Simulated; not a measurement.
# Se2Na2Ti2, LDA +U: a self-consistent calculation at fixed positions

Program: an electronic-structure code (development build), plane waves with its own PAW datasets. The cell is a known structure type with other elements put in, at an estimated volume. It was generated, and needn't be a real material.

## Input

Lengths are in Å, energies in eV and positions fractional. Keys for the starting density, mixing and convergence are left out.

```yaml
crystal:
  lattice:
    - [4.090937, 0.0, 0.0]
    - [0.0, 4.090937, 0.0]
    - [0.0, 0.0, 6.804924]
  atoms:
    - { symbol: Se, position: [0.25, 0.25, 0.723] }
    - { symbol: Se, position: [0.75, 0.75, 0.277] }
    - { symbol: Na, position: [0.25, 0.25, 0.151] }
    - { symbol: Na, position: [0.75, 0.75, 0.849] }
    - { symbol: Ti, position: [0.75, 0.25, 0.5], spin: 1.0 }
    - { symbol: Ti, position: [0.25, 0.75, 0.5], spin: 1.0 }
kpoints:
  mp_grid: { grid: [5, 5, 3], shift: [0.5, 0.5, 0.5] }
magnetization:
  spin_polarized: true
scf:
  occupations: { method: fermi_dirac }
hamiltonian:
  pseudopotentials: { kind: paw }
  xc: lda
  hubbard:
    projectors: all-electron-ortho-atomic
    sites:
      - { species: Ti, l: d, u_eff: 6.54 }
      - { species: Se, l: p, u_eff: 0.0 }
    v: [{ species: [Ti, Se], l: [d, p], v: 1.45, r_cut: 3.056 }]
basis:
  ecutwfc: 420
```

## Result

- Free energy: -18595.8581 eV per cell, -3099.3097 eV per atom (its zero depends on the PAW datasets)
- Energy extrapolated to zero smearing: -18595.8405 eV per cell
- Valence electrons: 74
- k-points at the start of the run: 38 (the crystal's symmetry wasn't imposed)
- Spin: collinear
- Total spin moment of the cell: about 0.6 μB

Electrons near each atom are the smooth valence density's integral over a sphere (radii in Å: Se 1.40, Na 1.40, Ti 1.40). The spheres may overlap, only waves up to 11 Å⁻¹ are summed, and the values aren't ionic charges. The spin moments are the program's own, from other spheres that don't overlap.

| Atom | Electrons | Spin moment, μB |
|---|---|---|
| Se 1 | 15.31 | 0.00 |
| Se 2 | 15.32 | 0.02 |
| Na 3 | 8.39 | 0.01 |
| Na 4 | 8.40 | 0.01 |
| Ti 5 | 11.15 | -1.44 |
| Ti 6 | 11.26 | 1.73 |

Long-wave Fourier components of the smooth valence density, as its integral over the cell times exp(-iG·r), in electrons:

| h k l | d, Å | Re | Im |
|---|---|---|---|
| 0 0 1 | 6.805 | -16.8 | -0.01 |
| 0 1 0 | 4.091 | 0.05 | 0.08 |
| 1 0 0 | 4.091 | 0.00 | -0.07 |
| 0 1 1 | 3.506 | 12.1 | -0.11 |
| 0 1 -1 | 3.506 | -12.2 | -0.03 |
| 1 0 1 | 3.506 | 12.2 | 0.07 |
| 1 0 -1 | 3.506 | -12.2 | 0.07 |
| 0 0 2 | 3.402 | -10.6 | 0.01 |
| 1 1 0 | 2.893 | -20.1 | -0.05 |
| 1 -1 0 | 2.893 | 20.1 | -0.05 |
| 1 1 1 | 2.662 | -17.4 | 0.03 |
| 1 1 -1 | 2.662 | -17.3 | 0.04 |
| 1 -1 1 | 2.662 | 17.3 | 0.04 |
| 1 -1 -1 | 2.662 | 17.4 | 0.03 |

This state isn't known to be the ground state.
